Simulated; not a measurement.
# Ge6ZrCo6, a composed functional: a self-consistent calculation at fixed positions

Program: an electronic-structure code (development build), plane waves with its own PAW datasets. The cell is strained, with displaced atoms. It was generated, and needn't be a real material.

## Input

Lengths are in Å, energies in eV and positions fractional. Keys for the starting density, mixing and convergence are left out.

```yaml
crystal:
  lattice:
    - [2.421457, 4.234187, -0.013548]
    - [-2.430571, 4.239449, 0.018832]
    - [-0.049954, 0.004707, 7.565698]
  atoms:
    - { symbol: Ge, position: [0.337454, 0.341875, 0.999159] }
    - { symbol: Ge, position: [0.663324, 0.655524, 0.000234] }
    - { symbol: Ge, position: [0.012983, 0.000358, 0.339626] }
    - { symbol: Ge, position: [0.006296, 0.001587, 0.662715] }
    - { symbol: Zr, position: [0.97246, 0.020872, 0.989779] }
    - { symbol: Co, position: [0.49142, 0.488799, 0.239138] }
    - { symbol: Co, position: [0.503631, 0.002361, 0.259773] }
    - { symbol: Co, position: [0.017023, 0.491619, 0.242097] }
    - { symbol: Co, position: [0.982347, 0.520498, 0.753738] }
    - { symbol: Co, position: [0.486473, 0.997761, 0.756701] }
    - { symbol: Co, position: [0.486763, 0.521086, 0.739749] }
    - { symbol: Ge, position: [0.345094, 0.338392, 0.492911] }
    - { symbol: Ge, position: [0.688254, 0.6411, 0.5052] }
kpoints:
  mp_grid: { grid: [4, 4, 3], shift: [0.5, 0.5, 0.5] }
magnetization:
  spin_polarized: false
scf:
  occupations: { method: fermi_dirac }
  lower_state_search: "off"
hamiltonian:
  pseudopotentials: { kind: paw }
  xc: { exchange: { slater: 0.39, b88: 0.61 }, correlation: pbesol }
basis:
  ecutwfc: 420
```

## Result

- Free energy: -60317.2937 eV per cell, -4639.7918 eV per atom (its zero depends on the PAW datasets)
- Energy extrapolated to zero smearing: -60317.1657 eV per cell
- Valence electrons: 198
- k-points at the start of the run: 24
- Spin: not polarised

Electrons near each atom are the smooth valence density's integral over a sphere (radii in Å: Ge 1.40, Zr 1.40, Co 1.39). The spheres may overlap, only waves up to 11 Å⁻¹ are summed, and the values aren't ionic charges.

| Atom | Electrons |
|---|---|
| Ge 1 | 13.83 |
| Ge 2 | 13.78 |
| Ge 3 | 13.42 |
| Ge 4 | 13.54 |
| Zr 5 | 10.34 |
| Co 6 | 17.62 |
| Co 7 | 17.43 |
| Co 8 | 17.51 |
| Co 9 | 17.51 |
| Co 10 | 17.44 |
| Co 11 | 17.56 |
| Ge 12 | 13.57 |
| Ge 13 | 13.56 |

Long-wave Fourier components of the smooth valence density, as its integral over the cell times exp(-iG·r), in electrons:

| h k l | d, Å | Re | Im |
|---|---|---|---|
| 0 0 1 | 7.565 | -2.24 | 0.71 |
| 1 1 0 | 4.237 | -17.9 | 0.43 |
| 0 1 0 | 4.214 | -23.6 | -0.18 |
| 1 0 0 | 4.207 | -20.8 | -1.64 |
| 0 0 2 | 3.783 | -42.4 | -0.09 |
| 0 1 1 | 3.701 | -11.1 | 0.38 |
| 1 1 1 | 3.699 | 0.87 | 1.46 |
| 1 1 -1 | 3.695 | -9.50 | 0.05 |
| 1 0 -1 | 3.693 | -1.70 | 0.09 |
| 0 1 -1 | 3.663 | 1.33 | -1.11 |
| 1 0 1 | 3.659 | -6.21 | 1.61 |
| 0 1 2 | 2.832 | 1.39 | 4.11 |
| 1 0 -2 | 2.828 | 1.64 | 4.20 |
| 1 1 2 | 2.823 | 4.62 | -4.43 |

This state isn't known to be the ground state.
